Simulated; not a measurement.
# ScRh3ClGaBaSbF, r2SCAN: a self-consistent calculation at fixed positions

Program: an electronic-structure code (development build), plane waves with its own PAW datasets. The cell is a stack of two films. It was generated, and needn't be a real material.

## Input

Lengths are in Å, energies in eV and positions fractional. Keys for the starting density, mixing and convergence are left out.

```yaml
crystal:
  lattice:
    - [6.148667, 0.003168, -0.086829]
    - [0.002424, 4.632529, 0.025752]
    - [-0.115298, 0.044698, 8.178041]
  atoms:
    - { symbol: Sc, position: [0.90782, 0.695585, 0.337356] }
    - { symbol: Rh, position: [0.398242, 0.652668, 0.318032], spin: 1.0 }
    - { symbol: Rh, position: [0.117799, 0.197311, 0.105335], spin: 1.0 }
    - { symbol: Rh, position: [0.620378, 0.177817, 0.079901], spin: 1.0 }
    - { symbol: Cl, position: [0.365881, 0.161204, 0.327338] }
    - { symbol: Ga, position: [0.476902, 0.269647, 0.716716] }
    - { symbol: Ba, position: [0.935773, 0.821652, 0.845193] }
    - { symbol: Sb, position: [0.334563, 0.825895, 0.5503] }
    - { symbol: F, position: [0.775325, 0.304049, 0.699405] }
kpoints:
  mp_grid: { grid: [3, 4, 3], shift: [0.5, 0.0, 0.5] }
magnetization:
  spin_polarized: true
scf:
  occupations: { method: fermi_dirac }
hamiltonian:
  pseudopotentials: { kind: paw }
  xc: r2scan
basis:
  ecutwfc: 500
```

## Result

- Free energy: -39530.0536 eV per cell, -4392.2282 eV per atom (its zero depends on the PAW datasets)
- Energy extrapolated to zero smearing: -39529.9606 eV per cell
- Valence electrons: 114
- k-points at the start of the run: 19
- Spin: collinear
- Total spin moment of the cell: about 0.9 μB

Electrons near each atom are the smooth valence density's integral over a sphere (radii in Å: Sc 1.40, Rh 1.40, Cl 1.28, Ga 1.40, Ba 1.40, Sb 1.40, F 0.96). The spheres may overlap, only waves up to 11 Å⁻¹ are summed, and the values aren't ionic charges. The spin moments are the program's own, from other spheres that don't overlap.

| Atom | Electrons | Spin moment, μB |
|---|---|---|
| Sc 1 | 9.13 | -0.18 |
| Rh 2 | 16.76 | 0.03 |
| Rh 3 | 16.05 | 0.38 |
| Rh 4 | 15.86 | 0.74 |
| Cl 5 | 6.58 | 0.03 |
| Ga 6 | 12.14 | 0.00 |
| Ba 7 | 7.36 | 0.00 |
| Sb 8 | 13.74 | 0.00 |
| F 9 | 6.75 | 0.00 |

Long-wave Fourier components of the smooth valence density, as its integral over the cell times exp(-iG·r), in electrons:

| h k l | d, Å | Re | Im |
|---|---|---|---|
| 0 0 1 | 8.175 | -1.08 | -16.4 |
| 1 0 0 | 6.147 | -18.4 | -11.6 |
| 1 0 -1 | 4.981 | 24.7 | 14.7 |
| 1 0 1 | 4.848 | 1.31 | 12.6 |
| 0 1 0 | 4.632 | 7.12 | -11.9 |
| 0 0 2 | 4.088 | -12.0 | -12.7 |
| 0 1 1 | 4.050 | 17.0 | -27.4 |
| 0 1 -1 | 4.011 | 1.23 | -30.7 |
| 1 1 0 | 3.702 | 11.6 | 4.69 |
| 1 -1 0 | 3.697 | -8.18 | -10.2 |
| 1 0 -2 | 3.449 | 5.03 | -7.98 |
| 1 -1 -1 | 3.402 | -5.84 | 7.79 |
| 1 1 -1 | 3.382 | 1.12 | 4.03 |
| 1 1 1 | 3.362 | -15.2 | 14.8 |

This state isn't known to be the ground state.
